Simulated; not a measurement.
# Zr2S2Sn2, a composed functional: a self-consistent calculation at fixed positions

Program: an electronic-structure code (development build), plane waves with its own PAW datasets. The cell is a known structure type with other elements put in, then strained and with its atoms displaced. It was generated, and needn't be a real material.

## Input

Lengths are in Å, energies in eV and positions fractional. Keys for the starting density, mixing and convergence are left out.

```yaml
crystal:
  lattice:
    - [3.794339, -0.002876, -0.000972]
    - [-0.002876, 3.795146, -0.001115]
    - [-0.00215, -0.002466, 8.399887]
  atoms:
    - { symbol: Zr, position: [0.029887, 0.503072, 0.287097] }
    - { symbol: Zr, position: [0.499887, 0.985414, 0.734473] }
    - { symbol: S, position: [0.966522, 0.470126, 0.626327] }
    - { symbol: S, position: [0.544234, 0.986481, 0.378407] }
    - { symbol: Sn, position: [0.981765, 0.030519, 0.97897] }
    - { symbol: Sn, position: [0.510067, 0.475435, 0.011847] }
kpoints:
  mp_grid: { grid: [5, 5, 2], shift: [0.5, 0.5, 0.5] }
magnetization:
  spin_polarized: false
scf:
  occupations: { method: fermi_dirac, width: 0.0104 }
  lower_state_search: "off"
hamiltonian:
  pseudopotentials: { kind: paw }
  xc: { exchange: { slater: 0.66, b88: 0.34 }, correlation: pbesol }
basis:
  ecutwfc: 420
```

## Result

- Free energy: -21760.1621 eV per cell, -3626.6937 eV per atom (its zero depends on the PAW datasets)
- Energy extrapolated to zero smearing: -21760.1615 eV per cell
- Valence electrons: 64
- k-points at the start of the run: 25
- Spin: not polarised

Electrons near each atom are the smooth valence density's integral over a sphere (radii in Å: Zr 1.40, S 1.32, Sn 1.40). The spheres may overlap, only waves up to 11 Å⁻¹ are summed, and the values aren't ionic charges.

| Atom | Electrons |
|---|---|
| Zr 1 | 9.89 |
| Zr 2 | 10.01 |
| S 3 | 5.27 |
| S 4 | 5.28 |
| Sn 5 | 12.78 |
| Sn 6 | 12.75 |

Long-wave Fourier components of the smooth valence density, as its integral over the cell times exp(-iG·r), in electrons:

| h k l | d, Å | Re | Im |
|---|---|---|---|
| 0 0 1 | 8.400 | 14.4 | 1.10 |
| 0 0 2 | 4.200 | 5.23 | 3.21 |
| 0 1 0 | 3.795 | 0.00 | -2.88 |
| 1 0 0 | 3.794 | -0.15 | 2.10 |
| 0 1 -1 | 3.459 | 0.44 | -13.8 |
| 1 0 -1 | 3.459 | 0.24 | 7.80 |
| 0 1 1 | 3.458 | 0.98 | 7.80 |
| 1 0 1 | 3.457 | -2.18 | -6.27 |
| 0 1 -2 | 2.817 | -0.16 | -7.48 |
| 1 0 -2 | 2.816 | 0.09 | 0.27 |
| 0 1 2 | 2.815 | -0.96 | 1.15 |
| 1 0 2 | 2.815 | 0.35 | 4.25 |
| 0 0 3 | 2.800 | 22.4 | 0.11 |
| 1 -1 0 | 2.685 | 0.08 | 2.65 |

This state isn't known to be the ground state.
